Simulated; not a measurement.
# Sb2Au2Na4, PBE: a self-consistent calculation at fixed positions

Program: an electronic-structure code (development build), plane waves with its own PAW datasets. The cell is strained, with displaced atoms. It was generated, and needn't be a real material.

## Input

Lengths are in Å, energies in eV and positions fractional. Keys for the starting density, mixing and convergence are left out.

```yaml
crystal:
  lattice:
    - [4.418988, 3.601976, -0.013634]
    - [4.52255, -3.729052, -0.024313]
    - [0.023887, -0.008248, -5.697842]
  atoms:
    - { symbol: Sb, position: [0.214546, 0.791207, 0.743689] }
    - { symbol: Sb, position: [0.78465, 0.208455, 0.252123] }
    - { symbol: Au, position: [0.50763, 0.508226, 0.004975] }
    - { symbol: Au, position: [0.492677, 0.487981, 0.501628] }
    - { symbol: Na, position: [0.645556, 0.986355, 0.74311] }
    - { symbol: Na, position: [0.329946, 0.019101, 0.253725] }
    - { symbol: Na, position: [0.981852, 0.652601, 0.251297] }
    - { symbol: Na, position: [0.010382, 0.332752, 0.758236] }
kpoints:
  mp_grid: { grid: [3, 3, 3], shift: [0.0, 0.5, 0.0] }
magnetization:
  spin_polarized: false
scf:
  occupations: { method: fermi_dirac }
  lower_state_search: "off"
hamiltonian:
  pseudopotentials: { kind: paw }
  xc: pbe
basis:
  ecutwfc: 420
```

## Result

- Free energy: -45216.2966 eV per cell, -5652.0371 eV per atom (its zero depends on the PAW datasets)
- Energy extrapolated to zero smearing: -45216.2856 eV per cell
- Valence electrons: 104
- k-points at the start of the run: 14
- Spin: not polarised

Electrons near each atom are the smooth valence density's integral over a sphere (radii in Å: Sb 1.40, Au 1.40, Na 1.40). The spheres may overlap, only waves up to 11 Å⁻¹ are summed, and the values aren't ionic charges.

| Atom | Electrons |
|---|---|
| Sb 1 | 13.34 |
| Sb 2 | 13.37 |
| Au 3 | 17.99 |
| Au 4 | 18.01 |
| Na 5 | 8.31 |
| Na 6 | 8.31 |
| Na 7 | 8.29 |
| Na 8 | 8.29 |

Long-wave Fourier components of the smooth valence density, as the integral over the cell of the density times exp(-iG·r), in electrons:

| h k l | d, Å | Re | Im |
|---|---|---|---|
| 0 1 0 | 5.748 | -19.0 | -1.05 |
| 0 0 1 | 5.698 | -0.87 | -0.37 |
| 1 0 0 | 5.590 | -20.0 | -0.24 |
| 1 1 0 | 4.469 | 34.4 | -0.81 |
| 0 1 1 | 4.062 | -11.2 | 2.07 |
| 0 1 -1 | 4.031 | 9.47 | 0.31 |
| 1 0 1 | 3.997 | 10.9 | 0.95 |
| 1 0 -1 | 3.984 | -9.89 | 2.09 |
| 1 -1 0 | 3.664 | -4.28 | -0.86 |
| 1 1 1 | 3.531 | 0.60 | -3.50 |
| 1 1 -1 | 3.502 | -1.32 | -3.20 |
| 1 -1 -1 | 3.086 | 15.8 | 1.86 |
| 1 -1 1 | 3.078 | -14.7 | -0.32 |
| 0 2 0 | 2.874 | 14.8 | -0.44 |

This state isn't known to be the ground state.
